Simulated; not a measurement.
# Cl8Ge4, a composed functional: a self-consistent calculation at fixed positions

Program: an electronic-structure code (development build), plane waves with its own PAW datasets. The cell is a slab in vacuum. It was generated, and needn't be a real material.

## Input

Lengths are in Å, energies in eV and positions fractional. Keys for the starting density, mixing and convergence are left out.

```yaml
crystal:
  lattice:
    - [4.245212, 0.0, 0.0]
    - [-0.049041, -8.781223, 0.0]
    - [0.0, 0.0, 18.56679]
  atoms:
    - { symbol: Cl, position: [0.295735, 0.863683, 0.336508] }
    - { symbol: Cl, position: [0.731633, 0.152738, 0.302887] }
    - { symbol: Cl, position: [0.291095, 0.665016, 0.127476] }
    - { symbol: Cl, position: [0.747877, 0.322208, 0.112076] }
    - { symbol: Cl, position: [0.21254, 0.072044, 0.183923] }
    - { symbol: Cl, position: [0.760505, 0.920674, 0.059756] }
    - { symbol: Cl, position: [0.28292, 0.409443, 0.374374] }
    - { symbol: Cl, position: [0.778437, 0.575638, 0.283518] }
    - { symbol: Ge, position: [0.23055, 0.099381, 0.013867] }
    - { symbol: Ge, position: [0.733001, 0.912019, 0.230139] }
    - { symbol: Ge, position: [0.266322, 0.405079, 0.212201] }
    - { symbol: Ge, position: [0.749501, 0.599752, 0.037772] }
kpoints:
  mp_grid: { grid: [4, 2, 1], shift: [0.0, 0.5, 0.0] }
magnetization:
  spin_polarized: false
scf:
  occupations: { method: methfessel_paxton, width: 0.0425 }
  lower_state_search: "off"
hamiltonian:
  pseudopotentials: { kind: paw }
  xc:
    exchange: { pbe: { weight: 1.0, kappa: 1.076, mu: 0.1366 } }
    correlation: pbe
basis:
  ecutwfc: 420
```

## Result

- Free energy: -25517.1440 eV per cell, -2126.4287 eV per atom (its zero depends on the PAW datasets)
- Energy extrapolated to zero smearing: -25517.1430 eV per cell
- Valence electrons: 112
- k-points at the start of the run: 4
- Spin: not polarised

Electrons near each atom are the smooth valence density's integral over a sphere (radii in Å: Cl 1.28, Ge 1.40). The spheres may overlap, only waves up to 11 Å⁻¹ are summed, and the values aren't ionic charges.

| Atom | Electrons |
|---|---|
| Cl 1 | 6.03 |
| Cl 2 | 6.06 |
| Cl 3 | 6.08 |
| Cl 4 | 6.09 |
| Cl 5 | 6.13 |
| Cl 6 | 6.09 |
| Cl 7 | 5.96 |
| Cl 8 | 6.01 |
| Ge 9 | 12.23 |
| Ge 10 | 12.35 |
| Ge 11 | 12.17 |
| Ge 12 | 12.28 |

Long-wave Fourier components of the smooth valence density, as the integral over the cell of the density times exp(-iG·r), in electrons:

| h k l | d, Å | Re | Im |
|---|---|---|---|
| 0 0 1 | 18.567 | 38.9 | -73.9 |
| 0 0 2 | 9.283 | -12.8 | -20.8 |
| 0 1 0 | 8.781 | 2.49 | -1.39 |
| 0 1 1 | 7.938 | 3.08 | 1.28 |
| 0 1 -1 | 7.938 | 4.69 | 1.01 |
| 0 1 2 | 6.379 | 1.51 | 2.64 |
| 0 1 -2 | 6.379 | -1.35 | -0.05 |
| 0 0 3 | 6.189 | 16.9 | 0.34 |
| 0 1 3 | 5.059 | 8.02 | 10.5 |
| 0 1 -3 | 5.059 | 2.88 | -4.83 |
| 0 0 4 | 4.642 | 20.4 | -13.3 |
| 0 2 0 | 4.391 | 19.2 | -0.26 |
| 0 2 1 | 4.273 | 20.0 | -30.4 |
| 0 2 -1 | 4.273 | -5.79 | -5.87 |

This state isn't known to be the ground state.
